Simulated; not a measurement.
# Li2Ta2N4, a composed functional: a self-consistent calculation at fixed positions

Program: an electronic-structure code (development build), plane waves with its own PAW datasets. The cell is a known structure type with other elements put in, at an estimated volume. It was generated, and needn't be a real material.

## Input

Lengths are in Å, energies in eV and positions fractional. Keys for the starting density, mixing and convergence are left out.

```yaml
crystal:
  lattice:
    - [0.0, 4.115947, 0.0]
    - [4.115947, 0.0, 0.0]
    - [2.057973, 2.057973, -5.176266]
  atoms:
    - { symbol: Li, position: [0.625, 0.375, 0.25] }
    - { symbol: Li, position: [0.375, 0.625, 0.75] }
    - { symbol: Ta, position: [0.875, 0.125, 0.75] }
    - { symbol: Ta, position: [0.125, 0.875, 0.25] }
    - { symbol: "N", position: [0.33425, 0.08425, 0.8315] }
    - { symbol: "N", position: [0.08425, 0.33425, 0.3315] }
    - { symbol: "N", position: [0.66575, 0.91575, 0.1685] }
    - { symbol: "N", position: [0.91575, 0.66575, 0.6685] }
kpoints:
  mp_grid: { grid: [3, 3, 2], shift: [0, 0, 0] }
magnetization:
  spin_polarized: false
scf:
  occupations: { method: fermi_dirac }
hamiltonian:
  pseudopotentials: { kind: paw }
  xc: { exchange: pbe, correlation: pbe, exx: { coeff: 0.311 } }
basis:
  ecutwfc: 420
```

## Result

The hybrid ran on the mesh above. Its free energy and density were then corrected to a 5×5×4 mesh, by adding the change that a PBE run showed between the two meshes.

- Free energy: -21813.9382 eV per cell, -2726.7423 eV per atom (its zero depends on the PAW datasets)
- Valence electrons: 52
- k-points at the start of the run: 8
- Spin: not polarised

Electrons near each atom are the smooth valence density's integral over a sphere (radii in Å: Li 1.40, Ta 1.40, N 1.02). The spheres may overlap, only waves up to 11 Å⁻¹ are summed, and the values aren't ionic charges.

| Atom | Electrons |
|---|---|
| Li 1 | 3.40 |
| Li 2 | 3.40 |
| Ta 3 | 11.36 |
| Ta 4 | 11.36 |
| N 5 | 5.06 |
| N 6 | 5.06 |
| N 7 | 5.06 |
| N 8 | 5.06 |

Long-wave Fourier components of the smooth valence density, as its integral over the cell times exp(-iG·r), in electrons:

| h k l | d, Å | Re | Im |
|---|---|---|---|
| 0 1 0 | 3.825 | 11.3 | 0.00 |
| 0 1 1 | 3.825 | 11.3 | 0.00 |
| 1 0 0 | 3.825 | 11.3 | 0.00 |
| 1 0 1 | 3.825 | -11.3 | 0.00 |
| 1 0 -1 | 2.644 | -1.01 | 0.00 |
| 0 1 2 | 2.644 | 1.01 | 0.00 |
| 0 1 -1 | 2.644 | 1.01 | 0.00 |
| 1 0 2 | 2.644 | 1.01 | 0.00 |
| 0 0 2 | 2.588 | -20.6 | 0.00 |
| 1 1 0 | 2.537 | 3.26 | 0.00 |
| 1 1 2 | 2.537 | -3.26 | 0.00 |
| 1 -1 -1 | 2.537 | 3.26 | 0.00 |
| 1 -1 1 | 2.537 | -3.26 | 0.00 |
| 0 2 1 | 2.058 | 19.2 | 0.00 |

This state isn't known to be the ground state.
